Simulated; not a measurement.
# Sr2Au2Bi2, r2SCAN: a self-consistent calculation at fixed positions

Program: an electronic-structure code (development build), plane waves with its own PAW datasets. The cell is a known structure type with other elements put in, at an estimated volume. It was generated, and needn't be a real material.

## Input

Lengths are in Å, energies in eV and positions fractional. Keys for the starting density, mixing and convergence are left out.

```yaml
crystal:
  lattice:
    - [4.916758, 0.0, 0.0]
    - [-2.458379, 4.258038, 0.0]
    - [0.0, 0.0, 8.550884]
  atoms:
    - { symbol: Sr, position: [0.0, 0.0, 0.0] }
    - { symbol: Sr, position: [0.0, 0.0, 0.5] }
    - { symbol: Au, position: [0.3333, 0.6667, 0.25] }
    - { symbol: Au, position: [0.6666, 0.3333, 0.75] }
    - { symbol: Bi, position: [0.3333, 0.6667, 0.75] }
    - { symbol: Bi, position: [0.6666, 0.3333, 0.25] }
kpoints:
  mp_grid: { grid: [4, 4, 2], shift: [0.0, 0.0, 0.0] }
magnetization:
  spin_polarized: false
scf:
  occupations: { method: cold, width: 0.285 }
  lower_state_search: "off"
hamiltonian:
  pseudopotentials: { kind: paw }
  xc: r2scan
basis:
  ecutwfc: 500
```

## Result

- Free energy: -58264.3092 eV per cell, -9710.7182 eV per atom (its zero depends on the PAW datasets)
- Energy extrapolated to zero smearing: -58264.3103 eV per cell
- Valence electrons: 88
- k-points at the start of the run: 14
- Spin: not polarised

Electrons near each atom are the smooth valence density's integral over a sphere (radii in Å: Sr 1.40, Au 1.40, Bi 1.40). The spheres may overlap, only waves up to 11 Å⁻¹ are summed, and the values aren't ionic charges.

| Atom | Electrons |
|---|---|
| Sr 1 | 7.97 |
| Sr 2 | 7.97 |
| Au 3 | 17.86 |
| Au 4 | 17.86 |
| Bi 5 | 12.98 |
| Bi 6 | 12.98 |

Long-wave Fourier components of the smooth valence density, as its integral over the cell times exp(-iG·r), in electrons:

| h k l | d, Å | Re | Im |
|---|---|---|---|
| 0 0 2 | 4.275 | -38.2 | 0.00 |
| 0 1 0 | 4.258 | -12.9 | 0.00 |
| 1 0 0 | 4.258 | -12.9 | -0.01 |
| 1 -1 0 | 4.258 | -12.9 | -0.01 |
| 0 1 1 | 3.812 | 7.08 | 0.00 |
| 0 1 -1 | 3.812 | -7.08 | 0.00 |
| 1 0 1 | 3.812 | -7.08 | 0.00 |
| 1 0 -1 | 3.812 | 7.08 | 0.00 |
| 1 -1 1 | 3.812 | 7.08 | 0.00 |
| 1 -1 -1 | 3.812 | -7.08 | 0.00 |
| 0 1 2 | 3.017 | 29.0 | 0.00 |
| 0 1 -2 | 3.017 | 29.0 | 0.00 |
| 1 0 2 | 3.017 | 29.0 | 0.01 |
| 1 0 -2 | 3.017 | 29.0 | 0.01 |

This state isn't known to be the ground state.
